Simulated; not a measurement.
# YCl6LiCs2, a composed functional: a self-consistent calculation at fixed positions

Program: an electronic-structure code (development build), plane waves with its own PAW datasets. The cell is strained, with displaced atoms. It was generated, and needn't be a real material.

## Input

Lengths are in Å, energies in eV and positions fractional. Keys for the starting density, mixing and convergence are left out.

```yaml
crystal:
  lattice:
    - [-0.00474, 5.279809, 5.398482]
    - [5.295073, 0.019666, 5.374076]
    - [5.228218, 5.188548, 0.086521]
  atoms:
    - { symbol: "Y", position: [0.995164, 0.000639, 0.00935] }
    - { symbol: Cl, position: [0.772126, 0.247587, 0.230446] }
    - { symbol: Cl, position: [0.238892, 0.733225, 0.27504] }
    - { symbol: Cl, position: [0.260711, 0.728317, 0.735408] }
    - { symbol: Cl, position: [0.759141, 0.250798, 0.745005] }
    - { symbol: Cl, position: [0.253144, 0.260199, 0.737312] }
    - { symbol: Cl, position: [0.747025, 0.734511, 0.25908] }
    - { symbol: Li, position: [0.504011, 0.475739, 0.53879] }
    - { symbol: Cs, position: [0.233128, 0.229823, 0.269947] }
    - { symbol: Cs, position: [0.743753, 0.757278, 0.767071] }
kpoints:
  mp_grid: { grid: [2, 2, 2], shift: [0, 0, 0] }
magnetization:
  spin_polarized: false
scf:
  occupations: { method: fermi_dirac, width: 0.0175 }
hamiltonian:
  pseudopotentials: { kind: paw }
  xc: { preset: r2scan0, exx: 0.092 }
basis:
  ecutwfc: 500
```

## Result

The hybrid ran on the mesh above. Its free energy and density were then corrected to a 3×3×3 mesh, by adding the change that an r2SCAN run showed between the two meshes.

- Free energy: -21961.8236 eV per cell, -2196.1824 eV per atom (its zero depends on the PAW datasets)
- Valence electrons: 74
- k-points at the start of the run: 8
- Spin: not polarised

Electrons near each atom are the smooth valence density's integral over a sphere (radii in Å: Y 1.40, Cl 1.28, Li 1.40, Cs 1.40). The spheres may overlap, only waves up to 11 Å⁻¹ are summed, and the values aren't ionic charges.

| Atom | Electrons |
|---|---|
| Y 1 | 8.73 |
| Cl 2 | 6.29 |
| Cl 3 | 6.25 |
| Cl 4 | 6.25 |
| Cl 5 | 6.28 |
| Cl 6 | 6.25 |
| Cl 7 | 6.24 |
| Li 8 | 2.62 |
| Cs 9 | 6.68 |
| Cs 10 | 6.67 |

Long-wave Fourier components of the smooth valence density, as its integral over the cell times exp(-iG·r), in electrons:

| h k l | d, Å | Re | Im |
|---|---|---|---|
| 1 0 0 | 6.139 | 7.59 | 0.24 |
| 1 1 1 | 6.130 | 3.67 | -0.05 |
| 0 1 0 | 6.101 | 4.95 | -0.38 |
| 0 0 1 | 5.998 | 4.29 | 0.20 |
| 1 1 0 | 5.342 | 9.73 | -0.70 |
| 0 1 1 | 5.263 | 9.93 | -1.77 |
| 1 0 1 | 5.223 | 9.62 | 0.49 |
| 2 1 1 | 3.775 | 7.66 | -0.16 |
| 1 2 1 | 3.772 | 7.82 | -1.33 |
| 1 -1 0 | 3.733 | 7.80 | 2.07 |
| 1 0 -1 | 3.727 | 7.59 | 5.32 |
| 0 1 -1 | 3.696 | 7.51 | 1.10 |
| 1 1 2 | 3.682 | 7.53 | -3.05 |
| 2 2 1 | 3.236 | 6.08 | 0.15 |

This state isn't known to be the ground state.
